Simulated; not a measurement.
# Pr2Ir4, a composed functional: a self-consistent calculation at fixed positions

Program: an electronic-structure code (development build), plane waves with its own PAW datasets. The cell is a known structure type with other elements put in, at an estimated volume. It was generated, and needn't be a real material.

## Input

Lengths are in Å, energies in eV and positions fractional. Keys for the starting density, mixing and convergence are left out.

```yaml
crystal:
  lattice:
    - [0.0, 3.895676, 3.895676]
    - [3.895676, 0.0, 3.895676]
    - [3.895676, 3.895676, 0.0]
  atoms:
    - { symbol: Pr, position: [0.0, 0.0, 0.0] }
    - { symbol: Pr, position: [0.25, 0.25, 0.25] }
    - { symbol: Ir, position: [0.625, 0.625, 0.625] }
    - { symbol: Ir, position: [0.125, 0.625, 0.625] }
    - { symbol: Ir, position: [0.625, 0.625, 0.125] }
    - { symbol: Ir, position: [0.625, 0.125, 0.625] }
kpoints:
  mp_grid: { grid: [4, 4, 4], shift: [0.0, 0.0, 0.0] }
magnetization:
  spin_polarized: false
scf:
  occupations: { method: fermi_dirac, width: 0.1181 }
  lower_state_search: standard
hamiltonian:
  pseudopotentials: { kind: paw }
  xc: { exchange: r2scan, correlation: pbesol }
basis:
  ecutwfc: 500
```

## Result

- Free energy: -61767.7353 eV per cell, -10294.6226 eV per atom (its zero depends on the PAW datasets)
- Energy extrapolated to zero smearing: -61767.3464 eV per cell
- Valence electrons: 94
- k-points at the start of the run: 8
- Spin: not polarised

Electrons near each atom are the smooth valence density's integral over a sphere (radii in Å: Pr 1.40, Ir 1.40). The spheres may overlap, only waves up to 11 Å⁻¹ are summed, and the values aren't ionic charges.

| Atom | Electrons |
|---|---|
| Pr 1 | 10.45 |
| Pr 2 | 10.45 |
| Ir 3 | 16.00 |
| Ir 4 | 16.00 |
| Ir 5 | 16.00 |
| Ir 6 | 16.00 |

Long-wave Fourier components of the smooth valence density, as its integral over the cell times exp(-iG·r), in electrons:

| h k l | d, Å | Re | Im |
|---|---|---|---|
| 0 0 1 | 4.498 | -10.2 | 10.2 |
| 0 1 0 | 4.498 | -10.2 | 10.2 |
| 1 0 0 | 4.498 | -10.2 | 10.2 |
| 1 1 1 | 4.498 | -10.2 | -10.2 |
| 0 1 -1 | 2.755 | 9.53 | 0.00 |
| 1 0 -1 | 2.755 | 9.53 | 0.00 |
| 1 1 2 | 2.755 | 9.53 | 0.00 |
| 1 2 1 | 2.755 | 9.53 | 0.00 |
| 1 -1 0 | 2.755 | 9.53 | 0.00 |
| 2 1 1 | 2.755 | 9.53 | 0.00 |
| 0 1 2 | 2.349 | 14.2 | 14.2 |
| 0 2 1 | 2.349 | 14.2 | 14.2 |
| 1 0 2 | 2.349 | 14.2 | 14.2 |
| 1 1 -1 | 2.349 | 14.2 | -14.2 |

This state isn't known to be the ground state.
